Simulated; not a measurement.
# TiN2C2S2, r2SCAN +U: a self-consistent calculation at fixed positions

Program: an electronic-structure code (development build), plane waves with its own PAW datasets. The cell is a known structure type with other elements put in, then strained and with its atoms displaced. It was generated, and needn't be a real material.

## Input

Lengths are in Å, energies in eV and positions fractional. Keys for the starting density, mixing and convergence are left out.

```yaml
crystal:
  lattice:
    - [0.012356, 3.645767, -0.084608]
    - [5.248218, -1.805639, 0.123997]
    - [1.505414, 0.135901, -6.080337]
  atoms:
    - { symbol: Ti, position: [0.986147, 0.997745, 0.008299] }
    - { symbol: "N", position: [0.859729, 0.719447, 0.822213] }
    - { symbol: "N", position: [0.141469, 0.293174, 0.170828] }
    - { symbol: C, position: [0.749895, 0.513983, 0.772497] }
    - { symbol: C, position: [0.24778, 0.493525, 0.23189] }
    - { symbol: S, position: [0.640413, 0.264696, 0.718129] }
    - { symbol: S, position: [0.346932, 0.747589, 0.266148] }
kpoints:
  mp_grid: { grid: [5, 4, 3], shift: [0.0, 0.5, 0.0] }
magnetization:
  spin_polarized: true
scf:
  occupations: { method: fermi_dirac }
hamiltonian:
  pseudopotentials: { kind: paw }
  xc: r2scan
  hubbard:
    projectors: all-electron-ortho-atomic
    sites: [{ species: Ti, l: d, u_eff: 3.01 }]
basis:
  ecutwfc: 500
```

## Result

- Free energy: -5586.0840 eV per cell, -798.0120 eV per atom (its zero depends on the PAW datasets)
- Energy extrapolated to zero smearing: -5586.0839 eV per cell
- Valence electrons: 42
- k-points at the start of the run: 30
- Spin: collinear
- Total spin moment of the cell: about 2.0 μB

Electrons near each atom are the smooth valence density's integral over a sphere (radii in Å: Ti 1.40, N 1.02, C 1.06, S 1.32). The spheres may overlap, only waves up to 11 Å⁻¹ are summed, and the values aren't ionic charges. The spin moments are the program's own, from other spheres that don't overlap.

| Atom | Electrons | Spin moment, μB |
|---|---|---|
| Ti 1 | 10.97 | 1.22 |
| N 2 | 5.38 | -0.02 |
| N 3 | 5.36 | -0.03 |
| C 4 | 5.19 | 0.02 |
| C 5 | 5.21 | 0.03 |
| S 6 | 6.19 | 0.00 |
| S 7 | 6.29 | 0.00 |

Eigenvalues of the Hubbard occupation matrices (spin up; spin down):

- Ti 1 3d: 0.06 0.12 0.20 0.90 0.96; 0.02 0.04 0.04 0.10 0.17

Long-wave Fourier components of the smooth valence density, as its integral over the cell times exp(-iG·r), in electrons:

| h k l | d, Å | Re | Im |
|---|---|---|---|
| 0 0 1 | 6.098 | 13.9 | -0.51 |
| 0 1 0 | 5.120 | 0.82 | 0.40 |
| 0 1 1 | 4.445 | 7.89 | -0.07 |
| 0 1 -1 | 3.547 | 7.19 | 0.78 |
| 1 -1 0 | 3.437 | 8.02 | 0.39 |
| 1 0 0 | 3.428 | 8.97 | 0.52 |
| 1 0 1 | 3.151 | -3.84 | -0.10 |
| 0 0 2 | 3.049 | -6.08 | -1.35 |
| 1 -1 -1 | 3.038 | -2.94 | 0.59 |
| 1 -1 1 | 2.952 | 22.0 | 1.10 |
| 0 1 2 | 2.925 | 5.74 | -0.94 |
| 1 0 -1 | 2.849 | 21.7 | 0.85 |
| 0 2 1 | 2.577 | 7.32 | -0.21 |
| 0 2 0 | 2.560 | 0.79 | 0.74 |

This state isn't known to be the ground state.
